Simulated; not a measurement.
# Sb2Au2Ru2, a composed functional: a self-consistent calculation at fixed positions

Program: an electronic-structure code (development build), plane waves with its own PAW datasets. The cell is a known structure type with other elements put in, then strained and with its atoms displaced. It was generated, and needn't be a real material.

## Input

Lengths are in Å, energies in eV and positions fractional. Keys for the starting density, mixing and convergence are left out.

```yaml
crystal:
  lattice:
    - [2.112556, 3.696747, -0.007861]
    - [-2.077899, 3.676738, -0.016635]
    - [0.015947, -0.025705, 7.950665]
  atoms:
    - { symbol: Sb, position: [0.339438, 0.307173, 0.229079] }
    - { symbol: Sb, position: [0.698712, 0.638185, 0.735125] }
    - { symbol: Au, position: [0.309201, 0.380743, 0.764567] }
    - { symbol: Au, position: [0.703408, 0.656005, 0.252699] }
    - { symbol: Ru, position: [0.025051, 0.018568, 0.000881] }
    - { symbol: Ru, position: [0.014871, 0.982412, 0.491396] }
kpoints:
  mp_grid: { grid: [5, 5, 3], shift: [0.0, 0.5, 0.0] }
magnetization:
  spin_polarized: false
scf:
  occupations: { method: fermi_dirac }
  lower_state_search: "off"
hamiltonian:
  pseudopotentials: { kind: paw }
  xc: { exchange: { slater: 0.39, pbe: 0.61 }, correlation: pbe }
basis:
  ecutwfc: 420
```

## Result

- Free energy: -50430.6931 eV per cell, -8405.1155 eV per atom (its zero depends on the PAW datasets)
- Energy extrapolated to zero smearing: -50430.5866 eV per cell
- Valence electrons: 100
- k-points at the start of the run: 38
- Spin: not polarised

Electrons near each atom are the smooth valence density's integral over a sphere (radii in Å: Sb 1.40, Au 1.40, Ru 1.40). The spheres may overlap, only waves up to 11 Å⁻¹ are summed, and the values aren't ionic charges.

| Atom | Electrons |
|---|---|
| Sb 1 | 13.48 |
| Sb 2 | 13.50 |
| Au 3 | 18.24 |
| Au 4 | 18.22 |
| Ru 5 | 14.75 |
| Ru 6 | 14.68 |

Long-wave Fourier components of the smooth valence density, as its integral over the cell times exp(-iG·r), in electrons:

| h k l | d, Å | Re | Im |
|---|---|---|---|
| 0 0 1 | 7.950 | 1.85 | -0.89 |
| 0 0 2 | 3.975 | -25.3 | -0.58 |
| 1 1 0 | 3.687 | -3.03 | -1.34 |
| 1 0 0 | 3.658 | 4.83 | -1.43 |
| 0 1 0 | 3.628 | -5.29 | 0.19 |
| 1 1 -1 | 3.353 | 4.93 | -3.66 |
| 1 1 1 | 3.336 | -6.84 | 3.52 |
| 1 0 1 | 3.324 | 6.02 | -3.38 |
| 1 0 -1 | 3.323 | -7.62 | -4.35 |
| 0 1 -1 | 3.309 | -3.61 | 0.44 |
| 0 1 1 | 3.292 | 2.45 | -10.8 |
| 1 1 -2 | 2.712 | 37.6 | -5.14 |
| 1 1 2 | 2.694 | 35.0 | -1.18 |
| 1 0 2 | 2.692 | 31.5 | -1.87 |

This state isn't known to be the ground state.
